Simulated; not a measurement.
# Tl4S4, HSE06: a self-consistent calculation at fixed positions

Program: an electronic-structure code (development build), plane waves with its own PAW datasets. The cell is a known structure type with other elements put in, then strained and with its atoms displaced. It was generated, and needn't be a real material.

## Input

Lengths are in Å, energies in eV and positions fractional. Keys for the starting density, mixing and convergence are left out.

```yaml
crystal:
  lattice:
    - [2.233421, 3.6459, 0.105921]
    - [-2.208909, 3.631748, 0.070449]
    - [0.115887, 0.332661, 14.370001]
  atoms:
    - { symbol: Tl, position: [0.969999, 0.023345, 0.998016] }
    - { symbol: Tl, position: [0.007904, 0.005842, 0.504255] }
    - { symbol: Tl, position: [0.330153, 0.313749, 0.246334] }
    - { symbol: Tl, position: [0.642426, 0.658022, 0.761981] }
    - { symbol: S, position: [0.966299, 0.023913, 0.188551] }
    - { symbol: S, position: [0.026709, 0.992352, 0.676607] }
    - { symbol: S, position: [0.27828, 0.378141, 0.441967] }
    - { symbol: S, position: [0.698958, 0.670026, 0.933072] }
kpoints:
  mp_grid: { grid: [3, 3, 1], shift: [0, 0, 0] }
magnetization:
  spin_polarized: false
scf:
  occupations: { method: methfessel_paxton, width: 0.2305 }
hamiltonian:
  pseudopotentials: { kind: paw }
  xc: hse06
basis:
  ecutwfc: 420
```

## Result

The hybrid ran on the mesh above. Its free energy and density were then corrected to a 5×5×2 mesh, by adding the change that a PBE run showed between the two meshes.

- Free energy: -49400.0528 eV per cell, -6175.0066 eV per atom (its zero depends on the PAW datasets)
- Valence electrons: 76
- k-points at the start of the run: 5
- Spin: not polarised

Electrons near each atom are the smooth valence density's integral over a sphere (radii in Å: Tl 1.40, S 1.32). The spheres may overlap, only waves up to 11 Å⁻¹ are summed, and the values aren't ionic charges.

| Atom | Electrons |
|---|---|
| Tl 1 | 11.32 |
| Tl 2 | 11.34 |
| Tl 3 | 11.29 |
| Tl 4 | 11.29 |
| S 5 | 5.30 |
| S 6 | 5.27 |
| S 7 | 5.30 |
| S 8 | 5.37 |

Long-wave Fourier components of the smooth valence density, as its integral over the cell times exp(-iG·r), in electrons:

| h k l | d, Å | Re | Im |
|---|---|---|---|
| 0 0 1 | 14.356 | 0.72 | 0.59 |
| 0 0 2 | 7.178 | 0.57 | 0.39 |
| 0 0 3 | 4.785 | -3.11 | 2.61 |
| 1 0 0 | 3.801 | 12.8 | 0.40 |
| 0 1 0 | 3.780 | 11.7 | -1.95 |
| 1 0 1 | 3.709 | -16.5 | 7.97 |
| 0 1 1 | 3.666 | -17.2 | 3.45 |
| 0 1 -1 | 3.646 | 17.3 | 5.12 |
| 1 0 -1 | 3.640 | 13.7 | 10.2 |
| 1 1 0 | 3.636 | 11.4 | -1.56 |
| 0 0 4 | 3.589 | 31.2 | 11.4 |
| 1 1 1 | 3.565 | 15.8 | -1.73 |
| 1 1 -1 | 3.486 | -17.1 | -6.34 |
| 1 0 2 | 3.413 | 17.5 | -5.21 |

This state isn't known to be the ground state.
